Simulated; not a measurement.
# Zn2Ag2, HSE06: a self-consistent calculation at fixed positions

Program: an electronic-structure code (development build), plane waves with its own PAW datasets. The cell is a known structure type with other elements put in, at an estimated volume. It was generated, and needn't be a real material.

## Input

Lengths are in Å, energies in eV and positions fractional. Keys for the starting density, mixing and convergence are left out.

```yaml
crystal:
  lattice:
    - [4.302284, 0.0, 0.0]
    - [0.0, 4.302284, 0.0]
    - [0.0, 0.0, 3.511084]
  atoms:
    - { symbol: Zn, position: [0.0, 0.5, 0.5] }
    - { symbol: Zn, position: [0.5, 0.0, 0.5] }
    - { symbol: Ag, position: [0.0, 0.0, 0.0] }
    - { symbol: Ag, position: [0.5, 0.5, 0.0] }
kpoints:
  mp_grid: { grid: [3, 3, 4], shift: [0, 0, 0] }
magnetization:
  spin_polarized: false
scf:
  occupations: { method: fermi_dirac }
hamiltonian:
  pseudopotentials: { kind: paw }
  xc: hse06
basis:
  ecutwfc: 420
```

## Result

The hybrid ran on the mesh above. Its free energy and density were then corrected to a 4×4×5 mesh, by adding the change that a PBE run showed between the two meshes.

- Free energy: -21825.7538 eV per cell, -5456.4385 eV per atom (its zero depends on the PAW datasets)
- Valence electrons: 62
- k-points at the start of the run: 9
- Spin: not polarised

Electrons near each atom are the smooth valence density's integral over a sphere (radii in Å: Zn 1.40, Ag 1.40). The spheres may overlap, only waves up to 11 Å⁻¹ are summed, and the values aren't ionic charges.

| Atom | Electrons |
|---|---|
| Zn 1 | 11.19 |
| Zn 2 | 11.19 |
| Ag 3 | 18.11 |
| Ag 4 | 18.11 |

Long-wave Fourier components of the smooth valence density, as its integral over the cell times exp(-iG·r), in electrons:

| h k l | d, Å | Re | Im |
|---|---|---|---|
| 0 0 1 | 3.511 | 9.72 | 0.00 |
| 1 1 0 | 3.042 | 8.55 | 0.00 |
| 1 -1 0 | 3.042 | 8.55 | 0.00 |
| 1 1 1 | 2.299 | 34.1 | 0.00 |
| 1 1 -1 | 2.299 | 34.1 | 0.00 |
| 1 -1 1 | 2.299 | 34.1 | 0.00 |
| 1 -1 -1 | 2.299 | 34.1 | 0.00 |
| 0 2 0 | 2.151 | 31.9 | 0.00 |
| 2 0 0 | 2.151 | 31.9 | 0.00 |
| 0 2 1 | 1.834 | 2.80 | 0.00 |
| 0 2 -1 | 1.834 | 2.80 | 0.00 |
| 2 0 1 | 1.834 | 2.80 | 0.00 |
| 2 0 -1 | 1.834 | 2.80 | 0.00 |
| 0 0 2 | 1.756 | 25.2 | 0.00 |

This state isn't known to be the ground state.
